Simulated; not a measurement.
# Rb2Pt3S4, a composed functional: a self-consistent calculation at fixed positions

Program: an electronic-structure code (development build), plane waves with its own PAW datasets. The cell is strained, with displaced atoms. It was generated, and needn't be a real material.

## Input

Lengths are in Å, energies in eV and positions fractional. Keys for the starting density, mixing and convergence are left out.

```yaml
crystal:
  lattice:
    - [-3.306918, 5.598081, -0.057093]
    - [3.311314, -0.067459, 6.741071]
    - [3.170497, 5.517662, 0.012674]
  atoms:
    - { symbol: Rb, position: [0.331238, 0.677269, 0.663677] }
    - { symbol: Rb, position: [0.653234, 0.32329, 0.35461] }
    - { symbol: Pt, position: [0.006728, 0.991908, 0.992119] }
    - { symbol: S, position: [0.273637, 0.24499, 0.056706] }
    - { symbol: S, position: [0.955286, 0.25307, 0.701615] }
    - { symbol: S, position: [0.712619, 0.756543, 0.941764] }
    - { symbol: S, position: [0.063808, 0.771986, 0.277687] }
    - { symbol: Pt, position: [0.974425, 0.995768, 0.513663] }
    - { symbol: Pt, position: [0.504607, 0.994039, 0.001647] }
kpoints:
  mp_grid: { grid: [4, 3, 4], shift: [0.5, 0.5, 0.0] }
magnetization:
  spin_polarized: false
scf:
  occupations: { method: fermi_dirac, width: 0.0129 }
  lower_state_search: "off"
hamiltonian:
  pseudopotentials: { kind: paw }
  xc: { exchange: r2scan, correlation: pbe }
basis:
  ecutwfc: 500
```

## Result

- Free energy: -47789.9611 eV per cell, -5309.9957 eV per atom (its zero depends on the PAW datasets)
- Energy extrapolated to zero smearing: -47789.9611 eV per cell
- Valence electrons: 96
- k-points at the start of the run: 24
- Spin: not polarised

Electrons near each atom are the smooth valence density's integral over a sphere (radii in Å: Rb 1.40, Pt 1.40, S 1.32). The spheres may overlap, only waves up to 11 Å⁻¹ are summed, and the values aren't ionic charges.

| Atom | Electrons |
|---|---|
| Rb 1 | 7.46 |
| Rb 2 | 7.45 |
| Pt 3 | 16.90 |
| S 4 | 5.29 |
| S 5 | 5.32 |
| S 6 | 5.42 |
| S 7 | 5.42 |
| Pt 8 | 17.00 |
| Pt 9 | 16.91 |

Long-wave Fourier components of the smooth valence density, as its integral over the cell times exp(-iG·r), in electrons:

| h k l | d, Å | Re | Im |
|---|---|---|---|
| 0 1 0 | 6.705 | 42.9 | 1.75 |
| 1 0 1 | 5.556 | -11.9 | -0.83 |
| 1 -1 0 | 5.254 | 14.4 | 1.67 |
| 1 0 0 | 5.169 | 14.7 | 1.24 |
| 0 1 1 | 5.143 | 14.3 | 3.05 |
| 0 0 1 | 5.091 | 13.9 | 2.21 |
| 1 -1 1 | 4.295 | -18.7 | -0.42 |
| 1 1 1 | 4.262 | -19.7 | -1.26 |
| 1 -2 0 | 3.546 | 17.4 | 0.82 |
| 0 2 1 | 3.503 | 17.9 | 2.26 |
| 1 1 0 | 3.469 | 17.7 | 2.14 |
| 0 1 -1 | 3.453 | 18.0 | 0.65 |
| 0 2 0 | 3.352 | 17.7 | 3.89 |
| 1 -1 -1 | 3.237 | 9.15 | -2.59 |

This state isn't known to be the ground state.
